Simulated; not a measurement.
# Nb2S2CP2Eu2Au2, BLYP: a self-consistent calculation at fixed positions

Program: an electronic-structure code (development build), plane waves with its own PAW datasets. The cell is a stack of two films. It was generated, and needn't be a real material.

## Input

Lengths are in Å, energies in eV and positions fractional. Keys for the starting density, mixing and convergence are left out.

```yaml
crystal:
  lattice:
    - [3.670755, 0.029307, -0.06839]
    - [-1.809996, 3.215138, -0.022191]
    - [-0.31883, -0.303536, 16.942087]
  atoms:
    - { symbol: Nb, position: [0.541667, 0.567553, 0.231312] }
    - { symbol: Nb, position: [0.902847, 0.236958, 0.128727] }
    - { symbol: S, position: [0.566711, 0.592654, 0.060753] }
    - { symbol: S, position: [0.907859, 0.24765, 0.297017] }
    - { symbol: C, position: [0.210954, 0.898603, 0.174102] }
    - { symbol: P, position: [0.146032, 0.5855, 0.772123] }
    - { symbol: P, position: [0.454116, 0.263994, 0.466315] }
    - { symbol: Eu, position: [0.813987, 0.929516, 0.621345] }
    - { symbol: Eu, position: [0.811115, 0.919342, 0.922544] }
    - { symbol: Au, position: [0.13906, 0.580467, 0.463768] }
    - { symbol: Au, position: [0.433518, 0.234712, 0.766849] }
kpoints:
  mp_grid: { grid: [6, 6, 1], shift: [0.5, 0.5, 0.5] }
magnetization:
  spin_polarized: false
scf:
  occupations: { method: fermi_dirac }
  lower_state_search: "off"
hamiltonian:
  pseudopotentials: { kind: paw }
  xc: blyp
basis:
  ecutwfc: 420
```

## Result

- Free energy: -56628.1809 eV per cell, -5148.0164 eV per atom (its zero depends on the PAW datasets)
- Energy extrapolated to zero smearing: -56627.7161 eV per cell
- Valence electrons: 124
- k-points at the start of the run: 18
- Spin: not polarised

Electrons near each atom are the smooth valence density's integral over a sphere (radii in Å: Nb 1.40, S 1.32, C 1.06, P 1.39, Eu 1.40, Au 1.40). The spheres may overlap, only waves up to 11 Å⁻¹ are summed, and the values aren't ionic charges.

| Atom | Electrons |
|---|---|
| Nb 1 | 11.76 |
| Nb 2 | 11.89 |
| S 3 | 5.74 |
| S 4 | 5.63 |
| C 5 | 3.89 |
| P 6 | 6.03 |
| P 7 | 5.92 |
| Eu 8 | 14.78 |
| Eu 9 | 14.83 |
| Au 10 | 18.62 |
| Au 11 | 18.73 |

Long-wave Fourier components of the smooth valence density, as its integral over the cell times exp(-iG·r), in electrons:

| h k l | d, Å | Re | Im |
|---|---|---|---|
| 0 0 1 | 16.925 | -1.85 | 4.30 |
| 0 0 2 | 8.463 | -7.03 | -6.46 |
| 0 0 3 | 5.642 | -21.1 | -4.94 |
| 0 0 4 | 4.231 | 9.83 | 16.8 |
| 0 0 5 | 3.385 | -1.18 | -2.12 |
| 0 1 0 | 3.228 | 0.12 | -2.11 |
| 1 0 0 | 3.210 | 3.01 | 8.49 |
| 0 1 -1 | 3.191 | 6.36 | -22.8 |
| 1 0 -1 | 3.183 | -4.01 | 19.2 |
| 1 -1 0 | 3.169 | 10.6 | 12.7 |
| 0 1 1 | 3.151 | 13.5 | 12.1 |
| 1 0 1 | 3.126 | -7.74 | 6.93 |
| 1 -1 -1 | 3.124 | 3.06 | -9.79 |
| 1 -1 1 | 3.107 | 22.5 | 10.3 |

This state isn't known to be the ground state.
